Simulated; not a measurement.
# GeH2, PBE: a self-consistent calculation at fixed positions

Program: an electronic-structure code (development build), plane waves with its own PAW datasets. The cell is a known structure type with other elements put in, at an estimated volume. It was generated, and needn't be a real material.

## Input

Lengths are in Å, energies in eV and positions fractional. Keys for the starting density, mixing and convergence are left out.

```yaml
crystal:
  lattice:
    - [1.352661, 2.342874, 0.0]
    - [-1.352661, 2.342874, 0.0]
    - [0.0, 0.0, 4.382228]
  atoms:
    - { symbol: Ge, position: [0.0, 0.0, 0.0] }
    - { symbol: H, position: [0.3333, 0.3334, 0.25] }
    - { symbol: H, position: [0.3334, 0.3333, 0.75] }
kpoints:
  mp_grid: { grid: [8, 8, 4], shift: [0.0, 0.0, 0.0] }
magnetization:
  spin_polarized: false
scf:
  occupations: { method: fermi_dirac, width: 0.0868 }
  lower_state_search: "off"
hamiltonian:
  pseudopotentials: { kind: paw }
  xc: pbe
basis:
  ecutwfc: 420
```

## Result

- Free energy: -4324.5186 eV per cell, -1441.5062 eV per atom (its zero depends on the PAW datasets)
- Energy extrapolated to zero smearing: -4324.5151 eV per cell
- Valence electrons: 16
- k-points at the start of the run: 78
- Spin: not polarised

Electrons near each atom are the smooth valence density's integral over a sphere (radii in Å: Ge 1.40, H 0.66). The spheres may overlap, only waves up to 11 Å⁻¹ are summed, and the values aren't ionic charges.

| Atom | Electrons |
|---|---|
| Ge 1 | 13.21 |
| H 2 | 0.66 |
| H 3 | 0.66 |

Long-wave Fourier components of the smooth valence density, as its integral over the cell times exp(-iG·r), in electrons:

| h k l | d, Å | Re | Im |
|---|---|---|---|
| 0 0 1 | 4.382 | 11.5 | 0.00 |
| 0 1 0 | 2.343 | 7.65 | -0.92 |
| 1 0 0 | 2.343 | 7.65 | -0.92 |
| 1 1 0 | 2.343 | 7.65 | 0.92 |
| 0 0 2 | 2.191 | 6.90 | 0.00 |
| 0 1 1 | 2.066 | 7.46 | -0.03 |
| 0 1 -1 | 2.066 | 7.46 | -0.03 |
| 1 0 1 | 2.066 | 7.46 | -0.03 |
| 1 0 -1 | 2.066 | 7.46 | -0.03 |
| 1 1 1 | 2.066 | 7.46 | 0.03 |
| 1 1 -1 | 2.066 | 7.46 | 0.03 |
| 0 1 2 | 1.600 | 6.31 | 0.51 |
| 0 1 -2 | 1.600 | 6.31 | 0.51 |
| 1 0 2 | 1.600 | 6.31 | 0.51 |

This state isn't known to be the ground state.
